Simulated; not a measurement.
# Si2ThOs2, a composed functional: a self-consistent calculation at fixed positions

Program: an electronic-structure code (development build), plane waves with its own PAW datasets. The cell matches entry 1538228 of the Crystallography Open Database, at 1.011 times its volume per atom.

## Input

Lengths are in Å, energies in eV and positions fractional. Keys for the starting density, mixing and convergence are left out.

```yaml
crystal:
  lattice:
    - [0.0, 4.20455, 0.0]
    - [4.20455, 0.0, 0.0]
    - [2.102275, 2.102275, -4.922385]
  atoms:
    - { symbol: Si, position: [0.375, 0.375, 0.25] }
    - { symbol: Si, position: [0.625, 0.625, 0.75] }
    - { symbol: Th, position: [0.0, 0.0, 0.0] }
    - { symbol: Os, position: [0.75, 0.25, 0.5] }
    - { symbol: Os, position: [0.25, 0.75, 0.5] }
kpoints:
  mp_grid: { grid: [5, 5, 4], shift: [0.5, 0.5, 0.5] }
magnetization:
  spin_polarized: false
scf:
  occupations: { method: fermi_dirac }
  lower_state_search: "off"
hamiltonian:
  pseudopotentials: { kind: paw }
  xc: { exchange: { slater: 0.79, rpbe: 0.21 }, correlation: lda }
basis:
  ecutwfc: 420
```

## Result

- Free energy: -36605.2910 eV per cell, -7321.0582 eV per atom (its zero depends on the PAW datasets)
- Energy extrapolated to zero smearing: -36605.2431 eV per cell
- Valence electrons: 52
- k-points at the start of the run: 30
- Spin: not polarised

Electrons near each atom are the smooth valence density's integral over a sphere (radii in Å: Si 1.40, Th 1.40, Os 1.40). The spheres may overlap, only waves up to 11 Å⁻¹ are summed, and the values aren't ionic charges.

| Atom | Electrons |
|---|---|
| Si 1 | 4.03 |
| Si 2 | 4.03 |
| Th 3 | 8.57 |
| Os 4 | 15.12 |
| Os 5 | 15.12 |

Long-wave Fourier components of the smooth valence density, as its integral over the cell times exp(-iG·r), in electrons:

| h k l | d, Å | Re | Im |
|---|---|---|---|
| 0 0 1 | 4.922 | -18.2 | 0.00 |
| 0 1 0 | 3.867 | 3.19 | 0.00 |
| 0 1 1 | 3.867 | 3.19 | 0.00 |
| 1 0 0 | 3.867 | 3.19 | 0.00 |
| 1 0 1 | 3.867 | 3.19 | 0.00 |
| 1 1 1 | 2.973 | -12.2 | 0.00 |
| 1 -1 0 | 2.973 | -12.2 | 0.00 |
| 0 1 2 | 2.587 | 3.61 | 0.00 |
| 0 1 -1 | 2.587 | 3.61 | 0.00 |
| 1 0 2 | 2.587 | 3.61 | 0.00 |
| 1 0 -1 | 2.587 | 3.61 | 0.00 |
| 1 1 0 | 2.545 | 17.5 | 0.00 |
| 1 1 2 | 2.545 | 17.5 | 0.00 |
| 1 -1 1 | 2.545 | 17.5 | 0.00 |

This state isn't known to be the ground state.
